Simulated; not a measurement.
# Co4, LDA: a self-consistent calculation at fixed positions

Program: an electronic-structure code (development build), plane waves with its own PAW datasets. The cell is a known structure type with other elements put in, at an estimated volume, with no exact symmetry. It was generated, and needn't be a real material.

## Input

Lengths are in Å, energies in eV and positions fractional. Keys for the starting density, mixing and convergence are left out.

```yaml
crystal:
  lattice:
    - [-1.842765, 1.82697, 3.694602]
    - [1.830668, -1.839771, 3.694954]
    - [1.844464, 1.841118, -0.006224]
  atoms:
    - { symbol: Co, position: [0.98354, 0.007877, 0.989671], spin: 2.24, spin_axis: [0.10748, -0.80921, 0.5776] }
    - { symbol: Co, position: [0.022314, 0.506682, 0.481821], spin: 2.24, spin_axis: [0.66434, -0.67032, -0.33062] }
    - { symbol: Co, position: [0.491605, 0.978242, 0.459105], spin: 2.24, spin_axis: [0.57461, 0.56159, 0.59534] }
    - { symbol: Co, position: [0.493995, 0.551748, 0.971726], spin: 2.24, spin_axis: [0.64952, 0.20056, 0.73341] }
kpoints:
  mp_grid: { grid: [4, 4, 7], shift: [0.0, 0.0, 0.5] }
magnetization:
  noncollinear: true
  spin_orbit: false
scf:
  occupations: { method: fermi_dirac, width: 0.0524 }
hamiltonian:
  pseudopotentials: { kind: paw }
  xc: lda
basis:
  ecutwfc: 420
```

## Result

The moments were held by a constraint that the input above leaves out: spin_locking {"lock_directions": true}.

- Free energy: -20248.9774 eV per cell, -5062.2443 eV per atom (its zero depends on the PAW datasets)
- Energy extrapolated to zero smearing: -20248.9434 eV per cell
- Valence electrons: 68
- k-points at the start of the run: 112
- Spin: spinor wavefunctions
- Total spin moment of the cell: about (3.1, -1.0, 2.5) μB

Electrons near each atom are the smooth valence density's integral over a sphere (radii in Å: Co 1.39). The spheres may overlap, only waves up to 11 Å⁻¹ are summed, and the values aren't ionic charges. The spin moments are the program's own, under a smooth weight round each atom that overlaps its neighbours', so an atom can show some of a neighbour's spin and they needn't add up to the total.

| Atom | Electrons | Spin moment (x, y, z), μB |
|---|---|---|
| Co 1 | 16.64 | 0.17, -1.23, 0.88 |
| Co 2 | 16.65 | 1.00, -1.00, -0.49 |
| Co 3 | 16.73 | 0.90, 0.88, 0.94 |
| Co 4 | 16.73 | 1.04, 0.33, 1.18 |

Long-wave Fourier components of the smooth valence density, as its integral over the cell times exp(-iG·r), in electrons:

| h k l | d, Å | Re | Im |
|---|---|---|---|
| 0 1 0 | 4.248 | 0.62 | 6.50 |
| 1 0 0 | 4.247 | -0.19 | -1.84 |
| 1 1 0 | 3.695 | -0.12 | -3.28 |
| 0 0 1 | 2.606 | 0.25 | -1.47 |
| 1 -1 0 | 2.595 | -0.80 | 8.00 |
| 1 0 -1 | 2.225 | 0.21 | 2.33 |
| 1 2 0 | 2.225 | 2.20 | 0.37 |
| 2 1 0 | 2.225 | 0.43 | 10.0 |
| 0 1 -1 | 2.223 | 1.18 | 3.45 |
| 0 1 1 | 2.220 | 0.89 | -1.54 |
| 1 0 1 | 2.217 | -0.39 | 2.92 |
| 1 1 -1 | 2.134 | 38.6 | -8.21 |
| 1 1 1 | 2.125 | 38.9 | 3.73 |
| 0 2 0 | 2.124 | 37.5 | -5.17 |
